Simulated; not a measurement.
# CsCrP2S7, revPBE: a self-consistent calculation at fixed positions

Program: an electronic-structure code (development build), plane waves with its own PAW datasets. The cell is strained, with displaced atoms. It was generated, and needn't be a real material.

## Input

Lengths are in Å, energies in eV and positions fractional. Keys for the starting density, mixing and convergence are left out.

```yaml
crystal:
  lattice:
    - [4.230536, 4.678468, -0.034235]
    - [4.26153, -4.706347, 0.05765]
    - [0.861459, 0.06152, -6.528239]
  atoms:
    - { symbol: Cs, position: [0.862433, 0.108071, 0.006541] }
    - { symbol: Cr, position: [0.499907, 0.514158, 0.527803] }
    - { symbol: P, position: [0.934354, 0.637593, 0.558845] }
    - { symbol: P, position: [0.350884, 0.029607, 0.442285] }
    - { symbol: S, position: [0.679238, 0.666142, 0.757026] }
    - { symbol: S, position: [0.367704, 0.295331, 0.236477] }
    - { symbol: S, position: [0.847149, 0.528267, 0.331538] }
    - { symbol: S, position: [0.485715, 0.148116, 0.659134] }
    - { symbol: S, position: [0.181318, 0.556442, 0.699506] }
    - { symbol: S, position: [0.445373, 0.833878, 0.273625] }
    - { symbol: S, position: [0.000391, 0.02732, 0.472542] }
kpoints:
  mp_grid: { grid: [3, 3, 3], shift: [0.5, 0.0, 0.0] }
magnetization:
  spin_polarized: false
scf:
  occupations: { method: gaussian, width: 0.1298 }
  lower_state_search: "off"
hamiltonian:
  pseudopotentials: { kind: paw }
  xc: revpbe
basis:
  ecutwfc: 420
```

## Result

- Free energy: -16908.5222 eV per cell, -1537.1384 eV per atom (its zero depends on the PAW datasets)
- Energy extrapolated to zero smearing: -16908.4653 eV per cell
- Valence electrons: 75
- k-points at the start of the run: 14
- Spin: not polarised

Electrons near each atom are the smooth valence density's integral over a sphere (radii in Å: Cs 1.40, Cr 1.40, P 1.39, S 1.32). The spheres may overlap, only waves up to 11 Å⁻¹ are summed, and the values aren't ionic charges.

| Atom | Electrons |
|---|---|
| Cs 1 | 6.72 |
| Cr 2 | 13.60 |
| P 3 | 5.92 |
| P 4 | 6.07 |
| S 5 | 5.60 |
| S 6 | 5.42 |
| S 7 | 5.76 |
| S 8 | 5.64 |
| S 9 | 5.60 |
| S 10 | 5.70 |
| S 11 | 5.31 |

Long-wave Fourier components of the smooth valence density, as its integral over the cell times exp(-iG·r), in electrons:

| h k l | d, Å | Re | Im |
|---|---|---|---|
| 0 0 1 | 6.530 | -24.8 | 0.68 |
| 0 1 0 | 6.296 | -9.00 | 0.58 |
| 1 0 0 | 6.239 | -12.1 | 1.72 |
| 1 0 1 | 4.776 | 8.08 | 5.11 |
| 0 1 1 | 4.732 | 8.42 | -11.1 |
| 1 -1 0 | 4.692 | 11.5 | -2.57 |
| 0 1 -1 | 4.356 | 15.0 | 0.72 |
| 1 0 -1 | 4.286 | 12.6 | 4.93 |
| 1 1 0 | 4.211 | 4.42 | -1.01 |
| 1 -1 1 | 3.846 | -10.4 | 11.0 |
| 1 -1 -1 | 3.775 | -7.28 | 7.28 |
| 1 1 1 | 3.766 | -9.50 | 3.64 |
| 1 1 -1 | 3.349 | 1.33 | 0.69 |
| 0 0 2 | 3.265 | 4.37 | -3.94 |

This state isn't known to be the ground state.
